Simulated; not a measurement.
# SrTiO3, PBEsol with spin-orbit coupling: a self-consistent calculation at fixed positions

Program: an electronic-structure code (development build), plane waves with its own PAW datasets. The cell is a known structure type with other elements put in, at an estimated volume. It was generated, and needn't be a real material.

## Input

Lengths are in Å, energies in eV and positions fractional. Keys for the starting density, mixing and convergence are left out.

```yaml
crystal:
  lattice:
    - [3.849013, 0.0, 0.0]
    - [0.0, 3.849013, 0.0]
    - [0.0, 0.0, 3.849013]
  atoms:
    - { symbol: Sr, position: [0.0, 0.0, 0.0] }
    - { symbol: Ti, position: [0.5, 0.5, 0.5], spin: 1, spin_axis: [0.0, 0.0, 1.0] }
    - { symbol: O, position: [0.5, 0.5, 0.0] }
    - { symbol: O, position: [0.0, 0.5, 0.5] }
    - { symbol: O, position: [0.5, 0.0, 0.5] }
kpoints:
  mp_grid: { grid: [5, 5, 5], shift: [0.5, 0.5, 0.5] }
magnetization:
  noncollinear: true
  spin_orbit: true
scf:
  occupations: { method: gaussian, width: 0.081 }
hamiltonian:
  pseudopotentials: { kind: paw_fr }
  xc: pbesol
basis:
  ecutwfc: 420
```

## Result

- Free energy: -7657.8683 eV per cell, -1531.5737 eV per atom (its zero depends on the PAW datasets)
- Energy extrapolated to zero smearing: -7657.8683 eV per cell
- Valence electrons: 40
- k-points at the start of the run: 18
- Spin: spinor wavefunctions, with every site's spin moment under 0.01 μB

Electrons near each atom are the smooth valence density's integral over a sphere (radii in Å: Sr 1.40, Ti 1.40, O 0.95). The spheres may overlap, only waves up to 11 Å⁻¹ are summed, and the values aren't ionic charges.

| Atom | Electrons |
|---|---|
| Sr 1 | 8.10 |
| Ti 2 | 12.38 |
| O 3 | 5.75 |
| O 4 | 5.75 |
| O 5 | 5.75 |

Long-wave Fourier components of the smooth valence density, as its integral over the cell times exp(-iG·r), in electrons:

| h k l | d, Å | Re | Im |
|---|---|---|---|
| 0 0 1 | 3.849 | -7.59 | 0.00 |
| 0 1 0 | 3.849 | -7.59 | 0.00 |
| 1 0 0 | 3.849 | -7.59 | 0.00 |
| 0 1 1 | 2.722 | 6.50 | 0.00 |
| 0 1 -1 | 2.722 | 6.50 | 0.00 |
| 1 0 1 | 2.722 | 6.50 | 0.00 |
| 1 0 -1 | 2.722 | 6.50 | 0.00 |
| 1 1 0 | 2.722 | 6.50 | 0.00 |
| 1 -1 0 | 2.722 | 6.50 | 0.00 |
| 1 1 1 | 2.222 | 7.92 | 0.00 |
| 1 1 -1 | 2.222 | 7.92 | 0.00 |
| 1 -1 1 | 2.222 | 7.92 | 0.00 |
| 1 -1 -1 | 2.222 | 7.92 | 0.00 |
| 0 0 2 | 1.925 | 15.2 | 0.00 |

This state isn't known to be the ground state.
